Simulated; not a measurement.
# KCoF6Cs2, PBE with spin-orbit coupling: a self-consistent calculation at fixed positions

Program: an electronic-structure code (development build), plane waves with its own PAW datasets. The cell is a known structure type with other elements put in, at an estimated volume. It was generated, and needn't be a real material.

## Input

Lengths are in Å, energies in eV and positions fractional. Keys for the starting density, mixing and convergence are left out.

```yaml
crystal:
  lattice:
    - [0.0, 4.541511, 4.541511]
    - [4.541511, 0.0, 4.541511]
    - [4.541511, 4.541511, 0.0]
  atoms:
    - { symbol: K, position: [0.5, 0.5, 0.5] }
    - { symbol: Co, position: [0.0, 0.0, 0.0] }
    - { symbol: F, position: [0.785, 0.215, 0.215] }
    - { symbol: F, position: [0.215, 0.785, 0.215] }
    - { symbol: F, position: [0.215, 0.785, 0.785] }
    - { symbol: F, position: [0.785, 0.215, 0.785] }
    - { symbol: F, position: [0.215, 0.215, 0.785] }
    - { symbol: F, position: [0.785, 0.785, 0.215] }
    - { symbol: Cs, position: [0.25, 0.25, 0.25] }
    - { symbol: Cs, position: [0.75, 0.75, 0.75] }
kpoints:
  mp_grid: { grid: [4, 4, 4], shift: [0.0, 0.0, 0.0] }
magnetization:
  noncollinear: true
  spin_orbit: true
scf:
  occupations: { method: fermi_dirac, width: 0.1037 }
hamiltonian:
  pseudopotentials: { kind: paw_fr }
  xc: pbe
basis:
  ecutwfc: 420
```

## Result

- Free energy: -22872.3914 eV per cell, -2287.2391 eV per atom (its zero depends on the PAW datasets)
- Energy extrapolated to zero smearing: -22872.3863 eV per cell
- Valence electrons: 86
- k-points at the start of the run: 8
- Spin: spinor wavefunctions, with every site's spin moment under 0.01 μB

Electrons near each atom are the smooth valence density's integral over a sphere (radii in Å: K 1.40, Co 1.39, F 0.96, Cs 1.40). The spheres may overlap, only waves up to 11 Å⁻¹ are summed, and the values aren't ionic charges.

| Atom | Electrons |
|---|---|
| K 1 | 7.86 |
| Co 2 | 17.06 |
| F 3 | 6.67 |
| F 4 | 6.67 |
| F 5 | 6.67 |
| F 6 | 6.67 |
| F 7 | 6.67 |
| F 8 | 6.67 |
| Cs 9 | 6.70 |
| Cs 10 | 6.70 |

Long-wave Fourier components of the smooth valence density, as its integral over the cell times exp(-iG·r), in electrons:

| h k l | d, Å | Re | Im |
|---|---|---|---|
| 0 0 1 | 5.244 | 16.4 | 0.00 |
| 0 1 0 | 5.244 | 16.4 | 0.00 |
| 1 0 0 | 5.244 | 16.4 | 0.00 |
| 1 1 1 | 5.244 | 16.4 | 0.00 |
| 0 1 1 | 4.542 | 24.3 | 0.00 |
| 1 0 1 | 4.542 | 24.3 | 0.00 |
| 1 1 0 | 4.542 | 24.3 | 0.00 |
| 0 1 -1 | 3.211 | 15.7 | 0.00 |
| 1 0 -1 | 3.211 | 15.7 | 0.00 |
| 1 1 2 | 3.211 | 15.7 | 0.00 |
| 1 2 1 | 3.211 | 15.7 | 0.00 |
| 1 -1 0 | 3.211 | 15.7 | 0.00 |
| 2 1 1 | 3.211 | 15.7 | 0.00 |
| 0 1 2 | 2.739 | 5.27 | 0.00 |

A later search on this cell and these settings reached a state 5.3 meV per atom lower, so the state above isn't the ground state.
